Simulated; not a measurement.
# ICu3, a composed functional: a self-consistent calculation at fixed positions

Program: an electronic-structure code (development build), plane waves with its own PAW datasets. The cell is a known structure type with other elements put in, at an estimated volume. It was generated, and needn't be a real material.

## Input

Lengths are in Å, energies in eV and positions fractional. Keys for the starting density, mixing and convergence are left out.

```yaml
crystal:
  lattice:
    - [4.192403, 0.0, 0.0]
    - [0.0, 4.192403, 0.0]
    - [0.0, 0.0, 4.192403]
  atoms:
    - { symbol: I, position: [0.0, 0.0, 0.0] }
    - { symbol: Cu, position: [0.0, 0.5, 0.5] }
    - { symbol: Cu, position: [0.5, 0.0, 0.5] }
    - { symbol: Cu, position: [0.5, 0.5, 0.0] }
kpoints:
  mp_grid: { grid: [3, 3, 3], shift: [0, 0, 0] }
magnetization:
  spin_polarized: false
scf:
  occupations: { method: fermi_dirac }
hamiltonian:
  pseudopotentials: { kind: paw }
  xc:
    exchange: pbe
    correlation: pbe
    exx: { coeff: 0.409, omega: 0.169 }
basis:
  ecutwfc: 420
```

## Result

The hybrid ran on the mesh above. Its free energy and density were then corrected to a 4×4×4 mesh, by adding the change that a PBE run showed between the two meshes.

- Free energy: -27390.1079 eV per cell, -6847.5270 eV per atom (its zero depends on the PAW datasets)
- Valence electrons: 74
- k-points at the start of the run: 4
- Spin: not polarised

Electrons near each atom are the smooth valence density's integral over a sphere (radii in Å: I 1.40, Cu 1.40). The spheres may overlap, only waves up to 11 Å⁻¹ are summed, and the values aren't ionic charges.

| Atom | Electrons |
|---|---|
| I 1 | 15.09 |
| Cu 2 | 18.21 |
| Cu 3 | 18.21 |
| Cu 4 | 18.21 |

Long-wave Fourier components of the smooth valence density, as its integral over the cell times exp(-iG·r), in electrons:

| h k l | d, Å | Re | Im |
|---|---|---|---|
| 0 0 1 | 4.192 | -3.84 | 0.00 |
| 0 1 0 | 4.192 | -3.84 | 0.00 |
| 1 0 0 | 4.192 | -3.84 | 0.00 |
| 0 1 1 | 2.965 | -4.54 | 0.00 |
| 0 1 -1 | 2.965 | -4.54 | 0.00 |
| 1 0 1 | 2.965 | -4.54 | 0.00 |
| 1 0 -1 | 2.965 | -4.54 | 0.00 |
| 1 1 0 | 2.965 | -4.54 | 0.00 |
| 1 -1 0 | 2.965 | -4.54 | 0.00 |
| 1 1 1 | 2.421 | 47.5 | 0.00 |
| 1 1 -1 | 2.421 | 47.5 | 0.00 |
| 1 -1 1 | 2.421 | 47.5 | 0.00 |
| 1 -1 -1 | 2.421 | 47.5 | 0.00 |
| 0 0 2 | 2.096 | 42.7 | 0.00 |

This state isn't known to be the ground state.
